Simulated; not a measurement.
# S8Cs4Pd6, a composed functional: a self-consistent calculation at fixed positions

Program: an electronic-structure code (development build), plane waves with its own PAW datasets. The cell is a slab in vacuum. It was generated, and needn't be a real material.

## Input

Lengths are in Å, energies in eV and positions fractional. Keys for the starting density, mixing and convergence are left out.

```yaml
crystal:
  lattice:
    - [6.307296, 0.0, 0.0]
    - [1.635939, 7.679656, 0.0]
    - [0.0, 0.0, 26.0163523]
  atoms:
    - { symbol: S, position: [0.709378, 0.443522, 0.48118587] }
    - { symbol: S, position: [0.200072, 0.684646, 0.67328241] }
    - { symbol: S, position: [0.76815, 0.275964, 0.34413563] }
    - { symbol: S, position: [0.197449, 0.516826, 0.54779162] }
    - { symbol: S, position: [0.872157, 0.903252, 0.3973921] }
    - { symbol: S, position: [0.346189, 0.166068, 0.5852883] }
    - { symbol: S, position: [0.411745, 0.8131, 0.32671759] }
    - { symbol: S, position: [0.800929, 0.070658, 0.51982956] }
    - { symbol: Cs, position: [0.368046, 0.883874, 0.4610791] }
    - { symbol: Cs, position: [0.840452, 0.146111, 0.661276] }
    - { symbol: Cs, position: [0.194109, 0.499528, 0.40196305] }
    - { symbol: Cs, position: [0.707636, 0.698954, 0.59229488] }
    - { symbol: Pd, position: [0.092746, 0.051763, 0.33869689], spin: 1.0 }
    - { symbol: Pd, position: [0.534085, 0.296732, 0.52872841], spin: -1.0 }
    - { symbol: Pd, position: [0.578537, 0.04714, 0.34329998], spin: -1.0 }
    - { symbol: Pd, position: [0.039881, 0.288157, 0.5366992], spin: 1.0 }
    - { symbol: Pd, position: [0.788242, 0.175383, 0.44126863], spin: 1.0 }
    - { symbol: Pd, position: [0.250215, 0.43429, 0.63065031], spin: -1.0 }
kpoints:
  mp_grid: { grid: [3, 3, 1], shift: [0.0, 0.0, 0.0] }
magnetization:
  spin_polarized: true
scf:
  occupations: { method: gaussian, width: 0.1231 }
hamiltonian:
  pseudopotentials: { kind: paw }
  xc: { exchange: r2scan, correlation: pbesol }
efield:
  axis: 3
  dipole_correction: true
basis:
  ecutwfc: 500
```

## Result

- Free energy: -72025.8205 eV per cell, -4001.4345 eV per atom (its zero depends on the PAW datasets)
- Energy extrapolated to zero smearing: -72025.8055 eV per cell
- Valence electrons: 192
- k-points at the start of the run: 5
- Spin: collinear
- Total spin moment of the cell: about 0.0 μB

Electrons near each atom are the smooth valence density's integral over a sphere (radii in Å: S 1.32, Cs 1.40, Pd 1.40). The spheres may overlap, only waves up to 11 Å⁻¹ are summed, and the values aren't ionic charges. The spin moments are the program's own, from other spheres that don't overlap.

| Atom | Electrons | Spin moment, μB |
|---|---|---|
| S 1 | 5.59 | 0.00 |
| S 2 | 5.29 | -0.01 |
| S 3 | 5.31 | 0.00 |
| S 4 | 5.52 | 0.00 |
| S 5 | 5.30 | 0.00 |
| S 6 | 5.54 | 0.00 |
| S 7 | 5.24 | 0.00 |
| S 8 | 5.63 | 0.00 |
| Cs 9 | 6.70 | 0.00 |
| Cs 10 | 6.68 | 0.00 |
| Cs 11 | 6.69 | 0.00 |
| Cs 12 | 6.70 | 0.00 |
| Pd 13 | 17.12 | 0.00 |
| Pd 14 | 17.83 | 0.00 |
| Pd 15 | 17.26 | 0.00 |
| Pd 16 | 17.40 | 0.00 |
| Pd 17 | 17.53 | 0.00 |
| Pd 18 | 17.48 | -0.01 |

Long-wave Fourier components of the smooth valence density, as its integral over the cell times exp(-iG·r), in electrons:

| h k l | d, Å | Re | Im |
|---|---|---|---|
| 0 0 1 | 26.016 | -147 | -14.7 |
| 0 0 2 | 13.008 | 50.6 | 11.2 |
| 0 0 3 | 8.672 | 21.7 | 9.76 |
| 0 1 0 | 7.680 | 16.0 | -58.2 |
| 0 1 1 | 7.365 | -5.61 | 9.62 |
| 0 1 -1 | 7.365 | -4.23 | 92.8 |
| 0 1 2 | 6.613 | -19.1 | 16.1 |
| 0 1 -2 | 6.613 | -13.1 | -85.0 |
| 0 0 4 | 6.504 | -27.7 | -29.2 |
| 1 0 0 | 6.169 | 2.92 | 0.29 |
| 1 0 1 | 6.002 | 13.8 | -1.06 |
| 1 0 -1 | 6.002 | -17.2 | -8.29 |
| 0 1 3 | 5.749 | 34.7 | -6.34 |
| 0 1 -3 | 5.749 | 13.4 | 42.3 |

This state isn't known to be the ground state.
